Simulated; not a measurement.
# Li4H4Rh, a composed functional: a self-consistent calculation at fixed positions

Program: an electronic-structure code (development build), plane waves with its own PAW datasets. The cell is strained, with displaced atoms. It was generated, and needn't be a real material.

## Input

Lengths are in Å, energies in eV and positions fractional. Keys for the starting density, mixing and convergence are left out.

```yaml
crystal:
  lattice:
    - [0.017758, 0.03364, 4.147914]
    - [3.174502, -3.177562, 2.061721]
    - [3.109953, 3.130771, -2.034356]
  atoms:
    - { symbol: Li, position: [0.210713, 0.187351, 0.613335] }
    - { symbol: Li, position: [0.38859, 0.399514, 0.183368] }
    - { symbol: Li, position: [0.790579, 0.810027, 0.39536] }
    - { symbol: Li, position: [0.601004, 0.593813, 0.811134] }
    - { symbol: H, position: [0.301101, 0.769999, 0.360454] }
    - { symbol: H, position: [0.068565, 0.650275, 0.77921] }
    - { symbol: H, position: [0.718489, 0.231413, 0.650501] }
    - { symbol: H, position: [0.934281, 0.357602, 0.226165] }
    - { symbol: Rh, position: [0.999391, 0.992995, 0.993518] }
kpoints:
  mp_grid: { grid: [5, 4, 4], shift: [0.0, 0.5, 0.5] }
magnetization:
  spin_polarized: false
scf:
  occupations: { method: fermi_dirac, width: 0.1002 }
  lower_state_search: "off"
hamiltonian:
  pseudopotentials: { kind: paw }
  xc: { exchange: r2scan, correlation: pbe }
basis:
  ecutwfc: 500
```

## Result

- Free energy: -7303.0847 eV per cell, -811.4539 eV per atom (its zero depends on the PAW datasets)
- Energy extrapolated to zero smearing: -7303.0567 eV per cell
- Valence electrons: 33
- k-points at the start of the run: 40
- Spin: not polarised

Electrons near each atom are the smooth valence density's integral over a sphere (radii in Å: Li 1.40, H 0.66, Rh 1.40). The spheres may overlap, only waves up to 11 Å⁻¹ are summed, and the values aren't ionic charges.

| Atom | Electrons |
|---|---|
| Li 1 | 2.82 |
| Li 2 | 2.83 |
| Li 3 | 2.83 |
| Li 4 | 2.87 |
| H 5 | 0.66 |
| H 6 | 0.68 |
| H 7 | 0.67 |
| H 8 | 0.65 |
| Rh 9 | 16.25 |

Long-wave Fourier components of the smooth valence density, as its integral over the cell times exp(-iG·r), in electrons:

| h k l | d, Å | Re | Im |
|---|---|---|---|
| 0 1 0 | 4.497 | 11.0 | 0.58 |
| 0 0 1 | 4.430 | 11.2 | 0.72 |
| 1 0 0 | 3.497 | 10.8 | -0.04 |
| 1 1 0 | 3.475 | 10.9 | 0.53 |
| 1 0 -1 | 3.447 | 10.7 | -0.54 |
| 1 1 -1 | 3.445 | 10.8 | -0.01 |
| 0 1 -1 | 3.170 | 8.46 | -0.14 |
| 0 1 1 | 3.142 | 8.79 | 0.84 |
| 1 -1 0 | 2.359 | 12.6 | -0.29 |
| 1 0 1 | 2.349 | 6.67 | 0.23 |
| 1 2 0 | 2.340 | 6.20 | 0.81 |
| 1 -1 -1 | 2.338 | 6.34 | -0.76 |
| 1 1 1 | 2.336 | 12.5 | 1.05 |
| 1 2 -1 | 2.336 | 12.5 | 0.82 |

This state isn't known to be the ground state.
